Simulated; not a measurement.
# AuGe2Ca5Se5, PBE: a self-consistent calculation at fixed positions

Program: an electronic-structure code (development build), plane waves with its own PAW datasets. The cell is a stack of two films. It was generated, and needn't be a real material.

## Input

Lengths are in Å, energies in eV and positions fractional. Keys for the starting density, mixing and convergence are left out.

```yaml
crystal:
  lattice:
    - [3.737942, 0.103661, -0.000699]
    - [-0.112147, -4.195989, 0.042322]
    - [-0.003459, -0.191505, 19.374605]
  atoms:
    - { symbol: Au, position: [0.89057, 0.232146, 0.084076] }
    - { symbol: Ge, position: [0.312924, 0.923112, 0.033008] }
    - { symbol: Ge, position: [0.412752, 0.521555, 0.127195] }
    - { symbol: Ca, position: [0.915375, 0.018458, 0.253086] }
    - { symbol: Ca, position: [0.399194, 0.530517, 0.41192] }
    - { symbol: Ca, position: [0.878562, 0.016849, 0.576746] }
    - { symbol: Ca, position: [0.430971, 0.52902, 0.734561] }
    - { symbol: Ca, position: [0.899358, 0.030143, 0.898255] }
    - { symbol: Se, position: [0.37726, 0.511652, 0.249668] }
    - { symbol: Se, position: [0.880091, 0.024053, 0.415102] }
    - { symbol: Se, position: [0.38957, 0.516259, 0.574422] }
    - { symbol: Se, position: [0.900599, 0.031218, 0.734837] }
    - { symbol: Se, position: [0.379196, 0.504232, 0.897535] }
kpoints:
  mp_grid: { grid: [5, 4, 1], shift: [0.0, 0.5, 0.0] }
magnetization:
  spin_polarized: false
scf:
  occupations: { method: fermi_dirac }
  lower_state_search: "off"
hamiltonian:
  pseudopotentials: { kind: paw }
  xc: pbe
basis:
  ecutwfc: 420
```

## Result

- Free energy: -58185.1283 eV per cell, -4475.7791 eV per atom (its zero depends on the PAW datasets)
- Energy extrapolated to zero smearing: -58185.1023 eV per cell
- Valence electrons: 177
- k-points at the start of the run: 10
- Spin: not polarised

Electrons near each atom are the smooth valence density's integral over a sphere (radii in Å: Au 1.40, Ge 1.40, Ca 1.40, Se 1.40). The spheres may overlap, only waves up to 11 Å⁻¹ are summed, and the values aren't ionic charges.

| Atom | Electrons |
|---|---|
| Au 1 | 18.16 |
| Ge 2 | 13.04 |
| Ge 3 | 13.30 |
| Ca 4 | 8.55 |
| Ca 5 | 8.53 |
| Ca 6 | 8.52 |
| Ca 7 | 8.54 |
| Ca 8 | 8.54 |
| Se 9 | 15.30 |
| Se 10 | 15.20 |
| Se 11 | 15.19 |
| Se 12 | 15.21 |
| Se 13 | 15.16 |

Long-wave Fourier components of the smooth valence density, as its integral over the cell times exp(-iG·r), in electrons:

| h k l | d, Å | Re | Im |
|---|---|---|---|
| 0 0 1 | 19.372 | 12.5 | -8.46 |
| 0 0 2 | 9.686 | 4.97 | -13.5 |
| 0 0 3 | 6.457 | -2.67 | -10.7 |
| 0 0 4 | 4.843 | -7.47 | -4.99 |
| 0 1 0 | 4.191 | -5.76 | -9.97 |
| 0 1 1 | 4.113 | -5.74 | 0.72 |
| 0 1 -1 | 4.079 | 1.63 | -14.5 |
| 0 1 2 | 3.874 | 0.96 | 7.23 |
| 0 0 5 | 3.874 | -11.6 | -5.93 |
| 0 1 -2 | 3.818 | 14.8 | -9.95 |
| 1 0 0 | 3.734 | -6.52 | -11.0 |
| 1 0 1 | 3.667 | -8.55 | -8.02 |
| 1 0 -1 | 3.666 | 1.12 | -14.4 |
| 0 1 3 | 3.548 | 9.41 | -24.9 |

This state isn't known to be the ground state.
